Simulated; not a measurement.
# TaFeN2, B3LYP: a self-consistent calculation at fixed positions

Program: an electronic-structure code (development build), plane waves with its own PAW datasets. The cell is a known structure type with other elements put in, at an estimated volume. It was generated, and needn't be a real material.

## Input

Lengths are in Å, energies in eV and positions fractional. Keys for the starting density, mixing and convergence are left out.

```yaml
crystal:
  lattice:
    - [3.09803263, 0.0, 0.0]
    - [-1.54901631, 2.68297954, 0.0]
    - [0.0, -1.78864936, 5.74229664]
  atoms:
    - { symbol: Ta, position: [0.5, 0.0, 0.5] }
    - { symbol: Fe, position: [0.0, 0.0, 0.0], spin: 4.0 }
    - { symbol: "N", position: [0.119, 0.238, 0.357] }
    - { symbol: "N", position: [0.881, 0.762, 0.643] }
kpoints:
  mp_grid: { grid: [4, 4, 2], shift: [0, 0, 0] }
magnetization:
  spin_polarized: true
scf:
  occupations: { method: fermi_dirac, width: 0.0194 }
hamiltonian:
  pseudopotentials: { kind: paw }
  xc: b3lyp
basis:
  ecutwfc: 420
```

## Result

The hybrid ran on the mesh above. Its free energy and density were then corrected to a 7×7×3 mesh, by adding the change that a BLYP run showed between the two meshes.

- Free energy: -15202.6671 eV per cell, -3800.6668 eV per atom (its zero depends on the PAW datasets)
- Valence electrons: 39
- Spin: collinear
- Total spin moment of the cell: about 3.0 μB

Electrons near each atom are the smooth valence density's integral over a sphere (radii in Å: Ta 1.40, Fe 1.40, N 1.02). The spheres may overlap, only waves up to 11 Å⁻¹ are summed, and the values aren't ionic charges. The spin moments are the program's own, from other spheres that don't overlap.

| Atom | Electrons | Spin moment, μB |
|---|---|---|
| Ta 1 | 12.40 | -0.02 |
| Fe 2 | 15.32 | 2.96 |
| N 3 | 5.37 | 0.01 |
| N 4 | 5.37 | 0.01 |

Long-wave Fourier components of the smooth valence density, as its integral over the cell times exp(-iG·r), in electrons:

| h k l | d, Å | Re | Im |
|---|---|---|---|
| 0 0 1 | 5.742 | -1.76 | 0.00 |
| 0 0 2 | 2.871 | 15.8 | 0.00 |
| 0 1 -1 | 2.651 | 9.62 | 0.00 |
| 1 0 0 | 2.651 | 9.62 | 0.00 |
| 1 -1 0 | 2.651 | 9.67 | 0.00 |
| 1 -1 1 | 2.562 | 16.0 | 0.00 |
| 0 1 0 | 2.562 | 16.0 | 0.00 |
| 1 0 -1 | 2.562 | 16.0 | 0.00 |
| 1 0 1 | 2.277 | 8.57 | 0.00 |
| 0 1 -2 | 2.277 | 8.56 | 0.00 |
| 1 -1 -1 | 2.277 | 8.61 | 0.00 |
| 1 0 -2 | 2.117 | 0.99 | 0.00 |
| 1 -1 2 | 2.117 | 1.01 | 0.00 |
| 0 1 1 | 2.117 | 1.00 | 0.00 |

This state isn't known to be the ground state. A hybrid can settle in a wrong state on a partly filled d or f shell, so these values are doubtful.
